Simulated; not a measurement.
# Si4Ti12B2, a composed functional: a self-consistent calculation at fixed positions

Program: an electronic-structure code (development build), plane waves with its own PAW datasets. The cell is strained, with displaced atoms. It was generated, and needn't be a real material.

## Input

Lengths are in Å, energies in eV and positions fractional. Keys for the starting density, mixing and convergence are left out.

```yaml
crystal:
  lattice:
    - [3.153825, 5.638447, 0.072171]
    - [-3.430271, 5.798053, 0.073188]
    - [-0.000998, 0.082368, 6.716654]
  atoms:
    - { symbol: Si, position: [0.308901, 0.36212, 0.225332] }
    - { symbol: Si, position: [0.328985, 0.303081, 0.721214] }
    - { symbol: Si, position: [0.663692, 0.6837, 0.184336] }
    - { symbol: Si, position: [0.633886, 0.710555, 0.753245] }
    - { symbol: Ti, position: [0.566407, 0.453247, 0.017255], spin: 1.0 }
    - { symbol: Ti, position: [0.604, 0.376846, 0.466091], spin: 1.0 }
    - { symbol: Ti, position: [0.452724, 0.971265, 0.974808], spin: 1.0 }
    - { symbol: Ti, position: [0.439458, 0.968568, 0.516168], spin: 1.0 }
    - { symbol: Ti, position: [0.026041, 0.620915, 0.007368], spin: 1.0 }
    - { symbol: Ti, position: [0.035227, 0.545583, 0.499946], spin: 1.0 }
    - { symbol: Ti, position: [0.244316, 0.739149, 0.261077], spin: 1.0 }
    - { symbol: Ti, position: [0.253934, 0.752214, 0.720039], spin: 1.0 }
    - { symbol: Ti, position: [0.726757, 0.028787, 0.252634], spin: 1.0 }
    - { symbol: Ti, position: [0.780858, 0.951739, 0.720815], spin: 1.0 }
    - { symbol: Ti, position: [0.034054, 0.217144, 0.25342], spin: 1.0 }
    - { symbol: Ti, position: [0.986327, 0.260157, 0.773348], spin: 1.0 }
    - { symbol: B, position: [0.984816, 0.006776, 0.016647] }
    - { symbol: B, position: [0.981679, 0.029976, 0.512897] }
kpoints:
  mp_grid: { grid: [3, 3, 3], shift: [0.0, 0.0, 0.5] }
magnetization:
  spin_polarized: true
scf:
  occupations: { method: fermi_dirac }
hamiltonian:
  pseudopotentials: { kind: paw }
  xc: { exchange: r2scan, correlation: pbesol }
basis:
  ecutwfc: 500
```

## Result

- Free energy: -32978.0355 eV per cell, -1832.1131 eV per atom (its zero depends on the PAW datasets)
- Energy extrapolated to zero smearing: -32977.8377 eV per cell
- Valence electrons: 166
- k-points at the start of the run: 14
- Spin: collinear
- Total spin moment of the cell: about 0.2 μB

Electrons near each atom are the smooth valence density's integral over a sphere (radii in Å: Si 1.40, Ti 1.40, B 1.15). The spheres may overlap, only waves up to 11 Å⁻¹ are summed, and the values aren't ionic charges. The spin moments are the program's own, from other spheres that don't overlap.

| Atom | Electrons | Spin moment, μB |
|---|---|---|
| Si 1 | 4.20 | 0.00 |
| Si 2 | 3.91 | 0.00 |
| Si 3 | 4.03 | 0.00 |
| Si 4 | 4.39 | 0.00 |
| Ti 5 | 11.22 | -0.31 |
| Ti 6 | 11.04 | 0.40 |
| Ti 7 | 11.45 | 0.06 |
| Ti 8 | 11.30 | -0.03 |
| Ti 9 | 11.22 | 0.09 |
| Ti 10 | 11.16 | -0.14 |
| Ti 11 | 11.28 | 0.04 |
| Ti 12 | 11.21 | -0.05 |
| Ti 13 | 11.24 | 0.18 |
| Ti 14 | 11.43 | 0.00 |
| Ti 15 | 11.14 | 0.06 |
| Ti 16 | 11.05 | -0.15 |
| B 17 | 2.84 | 0.01 |
| B 18 | 3.00 | -0.01 |

Long-wave Fourier components of the smooth valence density, as its integral over the cell times exp(-iG·r), in electrons:

| h k l | d, Å | Re | Im |
|---|---|---|---|
| 0 0 1 | 6.715 | -2.20 | -1.41 |
| 0 1 0 | 5.824 | 6.76 | 5.18 |
| 1 1 0 | 5.712 | 5.67 | 3.34 |
| 1 0 0 | 5.585 | 3.19 | -2.04 |
| 0 1 1 | 4.426 | -8.58 | 8.77 |
| 1 1 1 | 4.405 | 3.37 | -8.74 |
| 0 1 -1 | 4.373 | 3.42 | 0.61 |
| 1 0 1 | 4.321 | -1.30 | 2.65 |
| 1 1 -1 | 4.298 | -3.95 | 4.58 |
| 1 0 -1 | 4.267 | -0.55 | -0.60 |
| 1 2 0 | 3.367 | -29.3 | -3.11 |
| 0 0 2 | 3.357 | -2.04 | -3.02 |
| 1 -1 0 | 3.289 | -26.5 | 11.6 |
| 2 1 0 | 3.229 | -19.6 | 1.89 |

This state isn't known to be the ground state.
